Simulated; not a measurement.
# NaCrSe2, PBE0: a self-consistent calculation at fixed positions

Program: an electronic-structure code (development build), plane waves with its own PAW datasets. The cell matches entry 9012111 of the Crystallography Open Database, at 0.979 times its volume per atom.

## Input

Lengths are in Å, energies in eV and positions fractional. Keys for the starting density, mixing and convergence are left out.

```yaml
crystal:
  lattice:
    - [1.85327, 3.209951, 0.0]
    - [-1.85327, 3.209951, 0.0]
    - [0.0, -2.139967, 6.751746]
  atoms:
    - { symbol: Na, position: [0.5, 0.5, 0.5] }
    - { symbol: Cr, position: [0.0, 0.0, 0.0], spin: 3.0 }
    - { symbol: Se, position: [0.2656, 0.2656, 0.7968] }
    - { symbol: Se, position: [0.7344, 0.7344, 0.2032] }
kpoints:
  mp_grid: { grid: [3, 3, 2], shift: [0, 0, 0] }
magnetization:
  spin_polarized: true
scf:
  occupations: { method: fermi_dirac, width: 0.0214 }
hamiltonian:
  pseudopotentials: { kind: paw }
  xc: pbe0
basis:
  ecutwfc: 420
```

## Result

The hybrid ran on the mesh above. Its free energy and density were then corrected to a 6×6×3 mesh, by adding the change that a PBE run showed between the two meshes.

- Free energy: -15808.7858 eV per cell, -3952.1965 eV per atom (its zero depends on the PAW datasets)
- Valence electrons: 55
- k-points at the start of the run: 8
- Spin: collinear
- Total spin moment of the cell: about 3.0 μB

Electrons near each atom are the smooth valence density's integral over a sphere (radii in Å: Na 1.40, Cr 1.40, Se 1.40). The spheres may overlap, only waves up to 11 Å⁻¹ are summed, and the values aren't ionic charges. The spin moments are the program's own, from other spheres that don't overlap.

| Atom | Electrons | Spin moment, μB |
|---|---|---|
| Na 1 | 8.27 | -0.01 |
| Cr 2 | 13.25 | 3.02 |
| Se 3 | 15.17 | -0.12 |
| Se 4 | 15.17 | -0.12 |

Long-wave Fourier components of the smooth valence density, as its integral over the cell times exp(-iG·r), in electrons:

| h k l | d, Å | Re | Im |
|---|---|---|---|
| 0 0 1 | 6.752 | 13.0 | 0.00 |
| 0 0 2 | 3.376 | -2.62 | 0.00 |
| 1 0 0 | 3.170 | 0.65 | 0.00 |
| 1 1 -1 | 3.170 | 0.65 | 0.00 |
| 0 1 0 | 3.170 | 0.65 | 0.00 |
| 1 0 -1 | 3.060 | -5.60 | 0.00 |
| 1 1 0 | 3.060 | -5.60 | 0.00 |
| 0 1 -1 | 3.060 | -5.60 | 0.00 |
| 1 0 1 | 2.711 | 33.9 | 0.00 |
| 1 1 -2 | 2.711 | 33.9 | 0.00 |
| 0 1 1 | 2.711 | 33.9 | 0.00 |
| 1 0 -2 | 2.516 | -6.96 | 0.00 |
| 0 1 -2 | 2.516 | -6.96 | 0.00 |
| 1 1 1 | 2.516 | -6.96 | 0.00 |

This state isn't known to be the ground state.
